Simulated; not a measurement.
# Ti2F12DyZr, PBE: a self-consistent calculation at fixed positions

Program: an electronic-structure code (development build), plane waves with its own PAW datasets. The cell is a crystal's, with a point defect. It was generated, and needn't be a real material.

## Input

Lengths are in Å, energies in eV and positions fractional. Keys for the starting density, mixing and convergence are left out.

```yaml
crystal:
  lattice:
    - [-4.146062, 0.060195, 4.090046]
    - [4.197265, 0.018357, 4.14125]
    - [-0.041839, 8.096902, 0.078552]
  atoms:
    - { symbol: Ti, position: [0.000432, 0.976873, 0.506838] }
    - { symbol: Ti, position: [0.504335, 0.474878, 0.97841] }
    - { symbol: F, position: [0.253974, 0.248737, 0.995502] }
    - { symbol: F, position: [0.765428, 0.729443, 0.491718] }
    - { symbol: F, position: [0.249635, 0.264285, 0.520967] }
    - { symbol: F, position: [0.75278, 0.747852, 0.005117] }
    - { symbol: F, position: [0.278407, 0.716258, 0.494974] }
    - { symbol: F, position: [0.72717, 0.259142, 0.997023] }
    - { symbol: F, position: [0.248961, 0.786712, 0.980885] }
    - { symbol: F, position: [0.722848, 0.243015, 0.484383] }
    - { symbol: F, position: [0.992123, 0.981994, 0.261247] }
    - { symbol: F, position: [0.470754, 0.501464, 0.738359] }
    - { symbol: F, position: [0.030568, 0.985989, 0.766189] }
    - { symbol: F, position: [0.495905, 0.540208, 0.257652] }
    - { symbol: Dy, position: [0.994642, 0.999933, 0.006307] }
    - { symbol: Zr, position: [0.502561, 0.477397, 0.498607] }
kpoints:
  mp_grid: { grid: [3, 3, 3], shift: [0.0, 0.0, 0.0] }
magnetization:
  spin_polarized: false
scf:
  occupations: { method: fermi_dirac }
  lower_state_search: "off"
hamiltonian:
  pseudopotentials: { kind: paw }
  xc: pbe
basis:
  ecutwfc: 420
```

## Result

- Free energy: -29504.2040 eV per cell, -1844.0128 eV per atom (its zero depends on the PAW datasets)
- Energy extrapolated to zero smearing: -29503.6100 eV per cell
- Valence electrons: 140
- k-points at the start of the run: 14
- Spin: not polarised

Electrons near each atom are the smooth valence density's integral over a sphere (radii in Å: Ti 1.40, F 0.96, Dy 1.40, Zr 1.40). The spheres may overlap, only waves up to 11 Å⁻¹ are summed, and the values aren't ionic charges.

| Atom | Electrons |
|---|---|
| Ti 1 | 10.87 |
| Ti 2 | 11.24 |
| F 3 | 6.76 |
| F 4 | 6.74 |
| F 5 | 6.77 |
| F 6 | 6.75 |
| F 7 | 6.77 |
| F 8 | 6.76 |
| F 9 | 6.76 |
| F 10 | 6.77 |
| F 11 | 6.76 |
| F 12 | 6.80 |
| F 13 | 6.78 |
| F 14 | 6.74 |
| Dy 15 | 18.68 |
| Zr 16 | 10.91 |

Long-wave Fourier components of the smooth valence density, as its integral over the cell times exp(-iG·r), in electrons:

| h k l | d, Å | Re | Im |
|---|---|---|---|
| 0 0 1 | 8.095 | 7.41 | 1.59 |
| 0 1 0 | 5.896 | 6.73 | 1.50 |
| 1 0 0 | 5.822 | 5.27 | -1.53 |
| 0 1 1 | 4.781 | 13.0 | -3.14 |
| 1 0 1 | 4.774 | 12.8 | -0.70 |
| 0 1 -1 | 4.751 | 8.25 | -0.35 |
| 1 0 -1 | 4.681 | 2.31 | 1.87 |
| 1 -1 0 | 4.171 | 65.0 | -5.17 |
| 1 1 0 | 4.115 | 64.0 | 5.03 |
| 0 0 2 | 4.048 | 63.9 | 4.66 |
| 1 -1 1 | 3.724 | 8.81 | -1.68 |
| 1 1 1 | 3.697 | 5.77 | -2.69 |
| 1 -1 -1 | 3.692 | 4.56 | -3.84 |
| 1 1 -1 | 3.640 | 7.30 | -3.62 |

This state isn't known to be the ground state.
